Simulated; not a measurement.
# YSe, LDA with spin-orbit coupling: a self-consistent calculation at fixed positions

Program: an electronic-structure code (development build), plane waves with its own PAW datasets. The cell is a known structure type with other elements put in, at an estimated volume, with no exact symmetry. It was generated, and needn't be a real material.

## Input

Lengths are in Å, energies in eV and positions fractional. Keys for the starting density, mixing and convergence are left out.

```yaml
crystal:
  lattice:
    - [-0.03877723, 3.17422807, 3.00591695]
    - [3.12612567, -0.11666324, 3.08380296]
    - [3.02829697, 3.15428538, -0.01883454]
  atoms:
    - { symbol: "Y", position: [0.999803, 0.008962, 0.988503] }
    - { symbol: Se, position: [0.211874, 0.244875, 0.278646] }
kpoints:
  mp_grid: { grid: [5, 5, 5], shift: [0.0, 0.0, 0.5] }
magnetization:
  noncollinear: true
  spin_orbit: true
scf:
  occupations: { method: fermi_dirac }
hamiltonian:
  pseudopotentials: { kind: paw_fr }
  xc: lda
basis:
  ecutwfc: 420
```

## Result

- Free energy: -9132.2453 eV per cell, -4566.1226 eV per atom (its zero depends on the PAW datasets)
- Energy extrapolated to zero smearing: -9132.2244 eV per cell
- Valence electrons: 27
- k-points at the start of the run: 63
- Spin: spinor wavefunctions, with every site's spin moment under 0.01 μB

Electrons near each atom are the smooth valence density's integral over a sphere (radii in Å: Y 1.40, Se 1.40). The spheres may overlap, only waves up to 11 Å⁻¹ are summed, and the values aren't ionic charges.

| Atom | Electrons |
|---|---|
| Y 1 | 8.99 |
| Se 2 | 15.27 |

Long-wave Fourier components of the smooth valence density, as its integral over the cell times exp(-iG·r), in electrons:

| h k l | d, Å | Re | Im |
|---|---|---|---|
| 0 1 0 | 3.716 | 6.89 | -12.7 |
| 1 0 0 | 3.594 | 9.18 | -11.8 |
| 0 0 1 | 3.566 | 4.04 | -11.4 |
| 1 1 1 | 3.540 | 5.09 | 12.1 |
| 1 0 1 | 3.219 | -5.82 | -0.26 |
| 0 1 1 | 3.094 | -5.64 | 1.73 |
| 1 1 0 | 3.053 | -5.33 | -3.29 |
| 1 -1 0 | 2.280 | 12.4 | 2.03 |
| 0 1 -1 | 2.249 | 12.0 | 1.40 |
| 1 2 1 | 2.193 | 11.9 | 0.94 |
| 1 1 2 | 2.184 | 11.8 | -0.45 |
| 2 1 1 | 2.183 | 11.4 | 2.83 |
| 1 0 -1 | 2.154 | 11.0 | 3.18 |
| 1 -1 1 | 1.969 | 2.93 | -7.26 |

This state isn't known to be the ground state.
